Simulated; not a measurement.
# Pt3IS, PBE: a self-consistent calculation at fixed positions

Program: an electronic-structure code (development build), plane waves with its own PAW datasets. The cell is a known structure type with other elements put in, at an estimated volume. It was generated, and needn't be a real material.

## Input

Lengths are in Å, energies in eV and positions fractional. Keys for the starting density, mixing and convergence are left out.

```yaml
crystal:
  lattice:
    - [4.637928, 0.0, 0.0]
    - [0.0, 4.637928, 0.0]
    - [0.0, 0.0, 4.637928]
  atoms:
    - { symbol: Pt, position: [0.515, 0.399, 0.016] }
    - { symbol: Pt, position: [0.016, 0.515, 0.399] }
    - { symbol: Pt, position: [0.399, 0.016, 0.515] }
    - { symbol: I, position: [0.0, 0.0, 0.0] }
    - { symbol: S, position: [0.536, 0.536, 0.536] }
kpoints:
  mp_grid: { grid: [4, 4, 4], shift: [0.0, 0.0, 0.0] }
magnetization:
  spin_polarized: false
scf:
  occupations: { method: gaussian, width: 0.1243 }
  lower_state_search: "off"
hamiltonian:
  pseudopotentials: { kind: paw }
  xc: pbe
basis:
  ecutwfc: 420
```

## Result

- Free energy: -45982.0995 eV per cell, -9196.4199 eV per atom (its zero depends on the PAW datasets)
- Energy extrapolated to zero smearing: -45982.0786 eV per cell
- Valence electrons: 77
- k-points at the start of the run: 14
- Spin: not polarised

Electrons near each atom are the smooth valence density's integral over a sphere (radii in Å: Pt 1.40, I 1.40, S 1.32). The spheres may overlap, only waves up to 11 Å⁻¹ are summed, and the values aren't ionic charges.

| Atom | Electrons |
|---|---|
| Pt 1 | 16.94 |
| Pt 2 | 16.94 |
| Pt 3 | 16.94 |
| I 4 | 14.96 |
| S 5 | 5.80 |

Long-wave Fourier components of the smooth valence density, as its integral over the cell times exp(-iG·r), in electrons:

| h k l | d, Å | Re | Im |
|---|---|---|---|
| 0 0 1 | 4.638 | -2.34 | -7.65 |
| 0 1 0 | 4.638 | -2.34 | -7.65 |
| 1 0 0 | 4.638 | -2.34 | -7.65 |
| 0 1 1 | 3.280 | 1.78 | 1.02 |
| 0 1 -1 | 3.280 | 1.94 | -15.6 |
| 1 0 1 | 3.280 | 1.78 | 1.02 |
| 1 0 -1 | 3.280 | 1.94 | 15.6 |
| 1 1 0 | 3.280 | 1.78 | 1.02 |
| 1 -1 0 | 3.280 | 1.94 | -15.6 |
| 1 1 1 | 2.678 | 33.7 | 13.7 |
| 1 1 -1 | 2.678 | 29.1 | 4.80 |
| 1 -1 1 | 2.678 | 29.1 | 4.80 |
| 1 -1 -1 | 2.678 | 29.1 | -4.80 |
| 0 0 2 | 2.319 | 27.3 | 3.93 |

This state isn't known to be the ground state.
